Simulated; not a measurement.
# Pb3Cr2O10, r2SCAN: a self-consistent calculation at fixed positions

Program: an electronic-structure code (development build), plane waves with its own PAW datasets. The cell is a crystal's, with a point defect. It was generated, and needn't be a real material.

## Input

Lengths are in Å, energies in eV and positions fractional. Keys for the starting density, mixing and convergence are left out.

```yaml
crystal:
  lattice:
    - [0.071228, 5.662255, -0.033747]
    - [7.105446, -2.743315, -0.017101]
    - [3.131318, 0.07652, -6.550917]
  atoms:
    - { symbol: Pb, position: [0.023714, 0.03982, 0.729999] }
    - { symbol: Pb, position: [0.981531, 0.961744, 0.26753] }
    - { symbol: Pb, position: [0.643333, 0.289139, 0.890956] }
    - { symbol: Cr, position: [0.333302, 0.659748, 0.658799] }
    - { symbol: Cr, position: [0.661705, 0.339712, 0.342174] }
    - { symbol: O, position: [0.409949, 0.813846, 0.410355] }
    - { symbol: O, position: [0.589373, 0.181964, 0.595766] }
    - { symbol: O, position: [0.210273, 0.409334, 0.703396] }
    - { symbol: O, position: [0.795139, 0.59475, 0.292847] }
    - { symbol: O, position: [0.585185, 0.704113, 0.772644] }
    - { symbol: O, position: [0.876704, 0.294339, 0.226661] }
    - { symbol: O, position: [0.413245, 0.294812, 0.228162] }
    - { symbol: O, position: [0.119297, 0.703783, 0.773518] }
    - { symbol: O, position: [0.247179, 0.000638, 0.000235] }
    - { symbol: O, position: [0.759693, 0.00393, 0.999404] }
kpoints:
  mp_grid: { grid: [4, 3, 3], shift: [0.5, 0.5, 0.5] }
magnetization:
  spin_polarized: false
scf:
  occupations: { method: fermi_dirac, width: 0.0173 }
  lower_state_search: "off"
hamiltonian:
  pseudopotentials: { kind: paw }
  xc: r2scan
basis:
  ecutwfc: 500
```

## Result

- Free energy: -48207.6513 eV per cell, -3213.8434 eV per atom (its zero depends on the PAW datasets)
- Energy extrapolated to zero smearing: -48207.6429 eV per cell
- Valence electrons: 130
- k-points at the start of the run: 18
- Spin: not polarised

Electrons near each atom are the smooth valence density's integral over a sphere (radii in Å: Pb 1.40, Cr 1.40, O 0.95). The spheres may overlap, only waves up to 11 Å⁻¹ are summed, and the values aren't ionic charges.

| Atom | Electrons |
|---|---|
| Pb 1 | 11.73 |
| Pb 2 | 11.73 |
| Pb 3 | 11.75 |
| Cr 4 | 16.57 |
| Cr 5 | 16.33 |
| O 6 | 5.62 |
| O 7 | 5.65 |
| O 8 | 5.67 |
| O 9 | 5.61 |
| O 10 | 5.63 |
| O 11 | 5.64 |
| O 12 | 5.67 |
| O 13 | 5.64 |
| O 14 | 5.49 |
| O 15 | 5.50 |

Long-wave Fourier components of the smooth valence density, as its integral over the cell times exp(-iG·r), in electrons:

| h k l | d, Å | Re | Im |
|---|---|---|---|
| 0 0 1 | 6.536 | -5.08 | 7.56 |
| 0 1 0 | 6.428 | 6.56 | -11.3 |
| 0 1 1 | 6.098 | -2.96 | -10.5 |
| 1 0 0 | 5.214 | -4.88 | 7.80 |
| 1 -1 0 | 5.148 | -2.61 | -8.76 |
| 1 0 1 | 4.508 | 28.2 | 2.37 |
| 1 -1 -1 | 4.410 | 26.9 | -2.02 |
| 0 1 -1 | 3.825 | 23.9 | -5.43 |
| 1 -1 1 | 3.756 | -16.0 | -9.35 |
| 1 0 -1 | 3.748 | -14.9 | 9.29 |
| 1 1 1 | 3.629 | -12.3 | 7.48 |
| 0 1 2 | 3.618 | 17.9 | -3.91 |
| 0 2 1 | 3.563 | 35.2 | -1.65 |
| 1 -2 -1 | 3.534 | -13.7 | -7.68 |

This state isn't known to be the ground state.
